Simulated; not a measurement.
# HgTm, a composed functional: a self-consistent calculation at fixed positions

Program: an electronic-structure code (development build), plane waves with its own PAW datasets. The cell is a known structure type with other elements put in, then strained and with its atoms displaced. It was generated, and needn't be a real material.

## Input

Lengths are in Å, energies in eV and positions fractional. Keys for the starting density, mixing and convergence are left out.

```yaml
crystal:
  lattice:
    - [3.660861, -0.028861, 0.100678]
    - [-0.028861, 3.707843, 0.040645]
    - [0.100678, 0.040645, 3.762093]
  atoms:
    - { symbol: Hg, position: [0.972366, 0.096548, 0.97976] }
    - { symbol: Tm, position: [0.455524, 0.47629, 0.517149] }
kpoints:
  mp_grid: { grid: [5, 5, 5], shift: [0.0, 0.0, 0.5] }
magnetization:
  spin_polarized: false
scf:
  occupations: { method: cold, width: 0.0142 }
  lower_state_search: "off"
hamiltonian:
  pseudopotentials: { kind: paw }
  xc: { exchange: { rpbe: 0.74, slater: 0.26 }, correlation: pbe }
basis:
  ecutwfc: 420
```

## Result

- Free energy: -26564.3057 eV per cell, -13282.1529 eV per atom (its zero depends on the PAW datasets)
- Energy extrapolated to zero smearing: -26564.3061 eV per cell
- Valence electrons: 43
- k-points at the start of the run: 63
- Spin: not polarised

Electrons near each atom are the smooth valence density's integral over a sphere (radii in Å: Hg 1.40, Tm 1.40). The spheres may overlap, only waves up to 11 Å⁻¹ are summed, and the values aren't ionic charges.

| Atom | Electrons |
|---|---|
| Hg 1 | 18.70 |
| Tm 2 | 20.92 |

Long-wave Fourier components of the smooth valence density, as the integral over the cell of the density times exp(-iG·r), in electrons:

| h k l | d, Å | Re | Im |
|---|---|---|---|
| 0 0 1 | 3.757 | -3.01 | 3.78 |
| 0 1 0 | 3.707 | -5.41 | -10.9 |
| 1 0 0 | 3.656 | -2.55 | -2.33 |
| 1 0 1 | 2.695 | 25.3 | 5.87 |
| 0 1 1 | 2.669 | 24.6 | -4.55 |
| 1 -1 0 | 2.625 | 22.2 | 9.61 |
| 0 1 -1 | 2.610 | 22.1 | -3.64 |
| 1 1 0 | 2.582 | 22.9 | 1.44 |
| 1 0 -1 | 2.552 | 23.8 | 5.87 |
| 1 1 1 | 2.184 | -3.75 | -6.66 |
| 1 -1 1 | 2.176 | -7.35 | 6.58 |
| 1 -1 -1 | 2.129 | -5.40 | 2.18 |
| 1 1 -1 | 2.076 | -3.59 | -10.5 |
| 0 0 2 | 1.879 | 17.4 | -0.58 |

This state isn't known to be the ground state. Spin polarisation was switched off, and a magnetic state may lie much lower.
